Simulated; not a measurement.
# LaPd2Si2, PBEsol: a self-consistent calculation at fixed positions

Program: an electronic-structure code (development build), plane waves with its own PAW datasets. The cell is strained, with displaced atoms. It was generated, and needn't be a real material.

## Input

Lengths are in Å, energies in eV and positions fractional. Keys for the starting density, mixing and convergence are left out.

```yaml
crystal:
  lattice:
    - [0.027616, 4.446988, -0.006272]
    - [4.398591, 0.027616, -0.021069]
    - [2.237397, 2.244534, -5.110743]
  atoms:
    - { symbol: La, position: [0.998525, 0.004748, 0.991916] }
    - { symbol: Pd, position: [0.750594, 0.252859, 0.499072] }
    - { symbol: Pd, position: [0.24473, 0.744248, 0.50752] }
    - { symbol: Si, position: [0.3808, 0.396134, 0.25542] }
    - { symbol: Si, position: [0.628716, 0.628867, 0.747032] }
kpoints:
  mp_grid: { grid: [5, 5, 4], shift: [0.0, 0.5, 0.0] }
magnetization:
  spin_polarized: false
scf:
  occupations: { method: fermi_dirac }
  lower_state_search: "off"
hamiltonian:
  pseudopotentials: { kind: paw }
  xc: pbesol
basis:
  ecutwfc: 420
```

## Result

- Free energy: -21222.0483 eV per cell, -4244.4097 eV per atom (its zero depends on the PAW datasets)
- Energy extrapolated to zero smearing: -21221.9960 eV per cell
- Valence electrons: 55
- k-points at the start of the run: 51
- Spin: not polarised

Electrons near each atom are the smooth valence density's integral over a sphere (radii in Å: La 1.40, Pd 1.40, Si 1.40). The spheres may overlap, only waves up to 11 Å⁻¹ are summed, and the values aren't ionic charges.

| Atom | Electrons |
|---|---|
| La 1 | 8.13 |
| Pd 2 | 17.36 |
| Pd 3 | 17.37 |
| Si 4 | 3.34 |
| Si 5 | 3.36 |

Long-wave Fourier components of the smooth valence density, as the integral over the cell of the density times exp(-iG·r), in electrons:

| h k l | d, Å | Re | Im |
|---|---|---|---|
| 0 0 1 | 5.097 | -23.4 | 1.02 |
| 1 0 1 | 4.080 | 3.52 | 0.47 |
| 1 0 0 | 4.072 | 3.70 | 0.15 |
| 0 1 1 | 4.052 | 3.46 | 0.35 |
| 0 1 0 | 4.024 | 2.27 | 0.05 |
| 1 1 1 | 3.147 | -17.6 | -0.24 |
| 1 -1 0 | 3.108 | -17.5 | 0.15 |
| 1 0 2 | 2.704 | 3.55 | 0.33 |
| 0 1 2 | 2.701 | 4.89 | 0.11 |
| 1 0 -1 | 2.696 | 3.29 | -0.19 |
| 1 1 2 | 2.688 | 24.1 | -0.08 |
| 0 1 -1 | 2.677 | 5.23 | -0.29 |
| 1 1 0 | 2.667 | 24.2 | 0.44 |
| 1 -1 -1 | 2.659 | 23.9 | 0.50 |

This state isn't known to be the ground state.
